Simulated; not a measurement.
# YbB2Pd3, PBE: a self-consistent calculation at fixed positions

Program: an electronic-structure code (development build), plane waves with its own PAW datasets. The cell is a known structure type with other elements put in, then strained and with its atoms displaced. It was generated, and needn't be a real material.

## Input

Lengths are in Å, energies in eV and positions fractional. Keys for the starting density, mixing and convergence are left out.

```yaml
crystal:
  lattice:
    - [2.691634, 4.627825, 0.025759]
    - [-2.713634, 4.640527, 0.014434]
    - [0.006235, 0.012777, 2.94311]
  atoms:
    - { symbol: Yb, position: [0.97616, 0.035703, 0.961934] }
    - { symbol: B, position: [0.319904, 0.315899, 0.010167] }
    - { symbol: B, position: [0.72617, 0.667834, 0.964153] }
    - { symbol: Pd, position: [0.478832, 0.488046, 0.517655] }
    - { symbol: Pd, position: [0.512105, 0.954645, 0.493675] }
    - { symbol: Pd, position: [0.990649, 0.53472, 0.482298] }
kpoints:
  mp_grid: { grid: [4, 4, 6], shift: [0.5, 0.0, 0.5] }
magnetization:
  spin_polarized: false
scf:
  occupations: { method: methfessel_paxton, width: 0.054 }
  lower_state_search: "off"
hamiltonian:
  pseudopotentials: { kind: paw }
  xc: pbe
basis:
  ecutwfc: 420
```

## Result

- Free energy: -35025.0350 eV per cell, -5837.5058 eV per atom (its zero depends on the PAW datasets)
- Energy extrapolated to zero smearing: -35025.0350 eV per cell
- Valence electrons: 84
- k-points at the start of the run: 48
- Spin: not polarised

Electrons near each atom are the smooth valence density's integral over a sphere (radii in Å: Yb 1.40, B 1.15, Pd 1.40). The spheres may overlap, only waves up to 11 Å⁻¹ are summed, and the values aren't ionic charges.

| Atom | Electrons |
|---|---|
| Yb 1 | 22.25 |
| B 2 | 3.12 |
| B 3 | 3.63 |
| Pd 4 | 17.77 |
| Pd 5 | 18.03 |
| Pd 6 | 18.32 |

Long-wave Fourier components of the smooth valence density, as its integral over the cell times exp(-iG·r), in electrons:

| h k l | d, Å | Re | Im |
|---|---|---|---|
| 0 1 0 | 4.679 | 2.56 | 1.74 |
| 1 0 0 | 4.660 | 3.85 | 3.23 |
| 1 1 0 | 4.634 | 2.23 | 1.17 |
| 0 0 1 | 2.943 | -15.7 | 3.64 |
| 1 -1 0 | 2.703 | 6.92 | 6.62 |
| 1 2 0 | 2.688 | 7.03 | -16.5 |
| 2 1 0 | 2.677 | 7.04 | -0.48 |
| 1 0 1 | 2.497 | 22.6 | 3.74 |
| 1 1 1 | 2.494 | 22.7 | 3.36 |
| 0 1 1 | 2.492 | 23.6 | -4.45 |
| 0 1 -1 | 2.490 | 21.8 | -10.2 |
| 1 0 -1 | 2.479 | 23.6 | 0.51 |
| 1 1 -1 | 2.475 | 21.9 | -8.22 |
| 0 2 0 | 2.339 | 36.3 | -3.61 |

This state isn't known to be the ground state.
